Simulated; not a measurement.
# Au2F12Ca, PBE: a self-consistent calculation at fixed positions

Program: an electronic-structure code (development build), plane waves with its own PAW datasets. The cell is strained, with displaced atoms. It was generated, and needn't be a real material.

## Input

Lengths are in Å, energies in eV and positions fractional. Keys for the starting density, mixing and convergence are left out.

```yaml
crystal:
  lattice:
    - [4.670896, 0.124059, -0.037877]
    - [0.124059, 4.812254, -0.22475]
    - [-0.063604, -0.377404, 8.400143]
  atoms:
    - { symbol: Au, position: [0.000446, 0.469047, 0.270301] }
    - { symbol: Au, position: [0.486888, 0.018656, 0.737456] }
    - { symbol: F, position: [0.262692, 0.755253, 0.279133] }
    - { symbol: F, position: [0.73836, 0.751319, 0.722544] }
    - { symbol: F, position: [0.739874, 0.247084, 0.280899] }
    - { symbol: F, position: [0.246624, 0.234613, 0.707188] }
    - { symbol: F, position: [0.988392, 0.480499, 0.060845] }
    - { symbol: F, position: [0.491392, 0.038332, 0.961215] }
    - { symbol: F, position: [0.010955, 0.505497, 0.495274] }
    - { symbol: F, position: [0.472265, 0.0463, 0.501474] }
    - { symbol: Ca, position: [0.993375, 0.97713, 0.994534] }
    - { symbol: F, position: [0.274378, 0.224057, 0.263663] }
    - { symbol: F, position: [0.253726, 0.729305, 0.723893] }
    - { symbol: F, position: [0.742561, 0.795741, 0.29637] }
    - { symbol: F, position: [0.768922, 0.261521, 0.720216] }
kpoints:
  mp_grid: { grid: [4, 4, 2], shift: [0.0, 0.5, 0.0] }
magnetization:
  spin_polarized: false
scf:
  occupations: { method: fermi_dirac }
  lower_state_search: "off"
hamiltonian:
  pseudopotentials: { kind: paw }
  xc: pbe
basis:
  ecutwfc: 420
```

## Result

- Free energy: -37791.5741 eV per cell, -2519.4383 eV per atom (its zero depends on the PAW datasets)
- Energy extrapolated to zero smearing: -37791.5683 eV per cell
- Valence electrons: 132
- k-points at the start of the run: 16
- Spin: not polarised

Electrons near each atom are the smooth valence density's integral over a sphere (radii in Å: Au 1.40, F 0.96, Ca 1.40). The spheres may overlap, only waves up to 11 Å⁻¹ are summed, and the values aren't ionic charges.

| Atom | Electrons |
|---|---|
| Au 1 | 20.42 |
| Au 2 | 21.23 |
| F 3 | 6.73 |
| F 4 | 6.96 |
| F 5 | 6.96 |
| F 6 | 7.34 |
| F 7 | 6.87 |
| F 8 | 6.78 |
| F 9 | 6.67 |
| F 10 | 6.58 |
| Ca 11 | 8.28 |
| F 12 | 6.92 |
| F 13 | 6.77 |
| F 14 | 6.69 |
| F 15 | 6.75 |

Long-wave Fourier components of the smooth valence density, as its integral over the cell times exp(-iG·r), in electrons:

| h k l | d, Å | Re | Im |
|---|---|---|---|
| 0 0 1 | 8.373 | -6.18 | -0.67 |
| 0 1 0 | 4.793 | 9.58 | -7.53 |
| 1 0 0 | 4.666 | 5.50 | -2.28 |
| 0 1 -1 | 4.332 | 8.86 | -28.3 |
| 0 0 2 | 4.186 | -44.0 | 0.19 |
| 1 0 -1 | 4.097 | 4.93 | 30.2 |
| 1 0 1 | 4.055 | 6.97 | -27.9 |
| 0 1 1 | 4.005 | 5.67 | 28.1 |
| 1 1 0 | 3.432 | -41.5 | -0.01 |
| 0 1 -2 | 3.305 | 6.92 | -1.11 |
| 1 1 -1 | 3.262 | 10.2 | -0.48 |
| 1 -1 0 | 3.261 | -39.9 | -3.03 |
| 1 0 -2 | 3.135 | 9.40 | 1.85 |
| 1 0 2 | 3.098 | 3.91 | -1.12 |

This state isn't known to be the ground state.
